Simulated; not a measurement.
# Mg2Na2As2, a composed functional: a self-consistent calculation at fixed positions

Program: an electronic-structure code (development build), plane waves with its own PAW datasets. The cell is strained, with displaced atoms. It was generated, and needn't be a real material.

## Input

Lengths are in Å, energies in eV and positions fractional. Keys for the starting density, mixing and convergence are left out.

```yaml
crystal:
  lattice:
    - [4.26965, -0.014035, -0.008391]
    - [-0.014035, 4.269656, 0.003334]
    - [-0.013545, 0.005381, 6.828512]
  atoms:
    - { symbol: Mg, position: [0.990664, 0.003282, 0.992757] }
    - { symbol: Mg, position: [0.508997, 0.502267, 0.002553] }
    - { symbol: Na, position: [0.493885, 0.003148, 0.652645] }
    - { symbol: Na, position: [0.001776, 0.506106, 0.344639] }
    - { symbol: As, position: [0.486536, 0.997411, 0.222577] }
    - { symbol: As, position: [0.99844, 0.494044, 0.77546] }
kpoints:
  mp_grid: { grid: [3, 3, 2], shift: [0, 0, 0] }
magnetization:
  spin_polarized: false
scf:
  occupations: { method: fermi_dirac }
hamiltonian:
  pseudopotentials: { kind: paw }
  xc: { preset: r2scan0, exx: 0.065 }
basis:
  ecutwfc: 500
```

## Result

The hybrid ran on the mesh above. Its free energy and density were then corrected to a 4×4×3 mesh, by adding the change that an r2SCAN run showed between the two meshes.

- Free energy: -16563.0225 eV per cell, -2760.5037 eV per atom (its zero depends on the PAW datasets)
- Valence electrons: 68
- k-points at the start of the run: 10
- Spin: not polarised

Electrons near each atom are the smooth valence density's integral over a sphere (radii in Å: Mg 1.40, Na 1.40, As 1.40). The spheres may overlap, only waves up to 11 Å⁻¹ are summed, and the values aren't ionic charges.

| Atom | Electrons |
|---|---|
| Mg 1 | 9.16 |
| Mg 2 | 9.15 |
| Na 3 | 8.28 |
| Na 4 | 8.28 |
| As 5 | 14.28 |
| As 6 | 14.29 |

Long-wave Fourier components of the smooth valence density, as the integral over the cell of the density times exp(-iG·r), in electrons:

| h k l | d, Å | Re | Im |
|---|---|---|---|
| 0 0 1 | 6.829 | 13.4 | 0.21 |
| 0 1 0 | 4.270 | 0.01 | -0.17 |
| 1 0 0 | 4.270 | 0.05 | -0.35 |
| 1 0 -1 | 3.627 | 0.88 | -10.3 |
| 0 1 1 | 3.623 | 0.99 | -10.5 |
| 0 1 -1 | 3.618 | -0.93 | 10.1 |
| 1 0 1 | 3.614 | -0.96 | 12.1 |
| 0 0 2 | 3.414 | -10.9 | 0.10 |
| 1 -1 0 | 3.029 | -19.5 | -0.72 |
| 1 1 0 | 3.009 | -19.4 | -1.53 |
| 1 -1 -1 | 2.773 | 18.5 | 0.27 |
| 1 -1 1 | 2.765 | 17.0 | 0.72 |
| 1 1 -1 | 2.755 | 17.9 | -0.77 |
| 1 1 1 | 2.752 | 17.6 | -0.38 |

This state isn't known to be the ground state.
